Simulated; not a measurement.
# Co2C2O6, BLYP +U: a self-consistent calculation at fixed positions

Program: an electronic-structure code (development build), plane waves with its own PAW datasets. The cell is a known structure type with other elements put in, at an estimated volume. It was generated, and needn't be a real material.

## Input

Lengths are in Å, energies in eV and positions fractional. Keys for the starting density, mixing and convergence are left out.

```yaml
crystal:
  lattice:
    - [2.224348, 3.852682, 0.0]
    - [-2.224348, 3.852682, 0.0]
    - [-2.224348, 1.284224, 4.911195]
  symmetry: { detect: false, time_reversal: true }
  atoms:
    - { symbol: Co, position: [0.0, 0.0, 0.0], spin: 3.0 }
    - { symbol: Co, position: [0.5, 0.0, 0.5], spin: 3.0 }
    - { symbol: C, position: [0.25, 0.5, 0.75] }
    - { symbol: C, position: [0.75, 0.5, 0.25] }
    - { symbol: O, position: [0.51, 0.24, 0.75] }
    - { symbol: O, position: [0.25, 0.76, 0.75] }
    - { symbol: O, position: [0.99, 0.5, 0.75] }
    - { symbol: O, position: [0.49, 0.76, 0.25] }
    - { symbol: O, position: [0.75, 0.24, 0.25] }
    - { symbol: O, position: [0.01, 0.5, 0.25] }
kpoints:
  mp_grid: { grid: [5, 5, 4], shift: [0.0, 0.0, 0.5] }
magnetization:
  spin_polarized: true
  magnetic_field: 16.28
scf:
  occupations: { method: fermi_dirac, width: 0.1055 }
  lower_state_search: standard
hamiltonian:
  pseudopotentials: { kind: paw }
  xc: blyp
  hubbard:
    projectors: all-electron-ortho-atomic
    sites: [{ species: Co, l: d, u_eff: 4.09 }]
basis:
  ecutwfc: 420
```

## Result

- Free energy: -14177.9581 eV per cell, -1417.7958 eV per atom (its zero depends on the PAW datasets)
- Energy extrapolated to zero smearing: -14177.9581 eV per cell
- Valence electrons: 78
- k-points at the start of the run: 50
- Spin: collinear
- Total spin moment of the cell: about 0.0 μB

Electrons near each atom are the smooth valence density's integral over a sphere (radii in Å: Co 1.39, C 1.06, O 0.95). The spheres may overlap, only waves up to 11 Å⁻¹ are summed, and the values aren't ionic charges. The spin moments are the program's own, from other spheres that don't overlap.

| Atom | Electrons | Spin moment, μB |
|---|---|---|
| Co 1 | 16.50 | -2.58 |
| Co 2 | 16.50 | 2.58 |
| C 3 | 7.85 | 0.00 |
| C 4 | 7.85 | 0.00 |
| O 5 | 6.29 | 0.00 |
| O 6 | 6.29 | 0.00 |
| O 7 | 6.29 | 0.00 |
| O 8 | 6.29 | 0.00 |
| O 9 | 6.29 | 0.00 |
| O 10 | 6.29 | 0.00 |

Long-wave Fourier components of the smooth valence density, as its integral over the cell times exp(-iG·r), in electrons:

| h k l | d, Å | Re | Im |
|---|---|---|---|
| 0 1 0 | 3.414 | 13.3 | 0.00 |
| 1 0 -1 | 3.414 | 13.3 | 0.00 |
| 1 1 1 | 3.414 | 13.3 | 0.00 |
| 1 1 -1 | 2.662 | 34.2 | 0.00 |
| 0 1 2 | 2.662 | 34.2 | 0.00 |
| 1 0 1 | 2.662 | 34.2 | 0.00 |
| 0 0 2 | 2.456 | -4.34 | 0.00 |
| 1 -1 -1 | 2.224 | 15.6 | 0.00 |
| 1 2 1 | 2.224 | 15.6 | 0.00 |
| 2 1 0 | 2.224 | 15.6 | 0.00 |
| 1 -1 0 | 2.026 | -13.4 | 0.00 |
| 1 -1 -2 | 2.026 | 13.4 | 0.00 |
| 1 2 0 | 2.026 | 13.4 | 0.00 |
| 2 1 -1 | 2.026 | -13.4 | 0.00 |

This state isn't known to be the ground state.
